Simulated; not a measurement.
# As4C3, a composed functional: a self-consistent calculation at fixed positions

Program: an electronic-structure code (development build), plane waves with its own PAW datasets. The cell is a known structure type with other elements put in, at an estimated volume. It was generated, and needn't be a real material.

## Input

Lengths are in Å, energies in eV and positions fractional. Keys for the starting density, mixing and convergence are left out.

```yaml
crystal:
  lattice:
    - [0.0, -1.907523, 3.218688]
    - [0.7312, -1.761804, -3.218688]
    - [9.572274, 0.0, 0.0]
  atoms:
    - { symbol: As, position: [0.295, 0.59, 0.115] }
    - { symbol: C, position: [0.219, 0.438, 0.343] }
    - { symbol: As, position: [0.871, 0.742, 0.387] }
    - { symbol: As, position: [0.704, 0.408, 0.888] }
    - { symbol: C, position: [0.783, 0.566, 0.651] }
    - { symbol: C, position: [0.0, 0.0, 0.0] }
    - { symbol: As, position: [0.131, 0.262, 0.607] }
kpoints:
  mp_grid: { grid: [6, 6, 2], shift: [0.0, 0.0, 0.0] }
magnetization:
  spin_polarized: false
scf:
  occupations: { method: fermi_dirac, width: 0.0219 }
  lower_state_search: "off"
hamiltonian:
  pseudopotentials: { kind: paw }
  xc: { exchange: { rpw86: 0.32, slater: 0.68 }, correlation: vwn5 }
basis:
  ecutwfc: 420
```

## Result

- Free energy: -20023.2848 eV per cell, -2860.4693 eV per atom (its zero depends on the PAW datasets)
- Energy extrapolated to zero smearing: -20023.2815 eV per cell
- Valence electrons: 72
- k-points at the start of the run: 26
- Spin: not polarised

Electrons near each atom are the smooth valence density's integral over a sphere (radii in Å: As 1.40, C 1.06). The spheres may overlap, only waves up to 11 Å⁻¹ are summed, and the values aren't ionic charges.

| Atom | Electrons |
|---|---|
| As 1 | 13.90 |
| C 2 | 3.59 |
| As 3 | 14.01 |
| As 4 | 13.85 |
| C 5 | 3.55 |
| C 6 | 3.37 |
| As 7 | 14.00 |

Long-wave Fourier components of the smooth valence density, as its integral over the cell times exp(-iG·r), in electrons:

| h k l | d, Å | Re | Im |
|---|---|---|---|
| 0 0 1 | 9.325 | -0.89 | -0.69 |
| 0 0 2 | 4.663 | 9.11 | 0.02 |
| 0 1 1 | 3.219 | 11.9 | 0.12 |
| 1 0 0 | 3.219 | 11.9 | -0.12 |
| 1 -1 0 | 3.219 | 11.9 | 0.12 |
| 0 1 0 | 3.157 | -20.7 | -0.03 |
| 1 0 1 | 3.157 | -20.7 | 0.03 |
| 1 -1 -1 | 3.157 | -20.7 | -0.03 |
| 0 0 3 | 3.108 | 5.89 | 1.12 |
| 0 1 2 | 2.940 | -6.01 | -0.52 |
| 1 0 -1 | 2.940 | -5.99 | 0.52 |
| 1 -1 1 | 2.940 | -5.99 | -0.52 |
| 0 1 -1 | 2.804 | -24.3 | -0.06 |
| 1 0 2 | 2.804 | -24.3 | 0.06 |

This state isn't known to be the ground state.
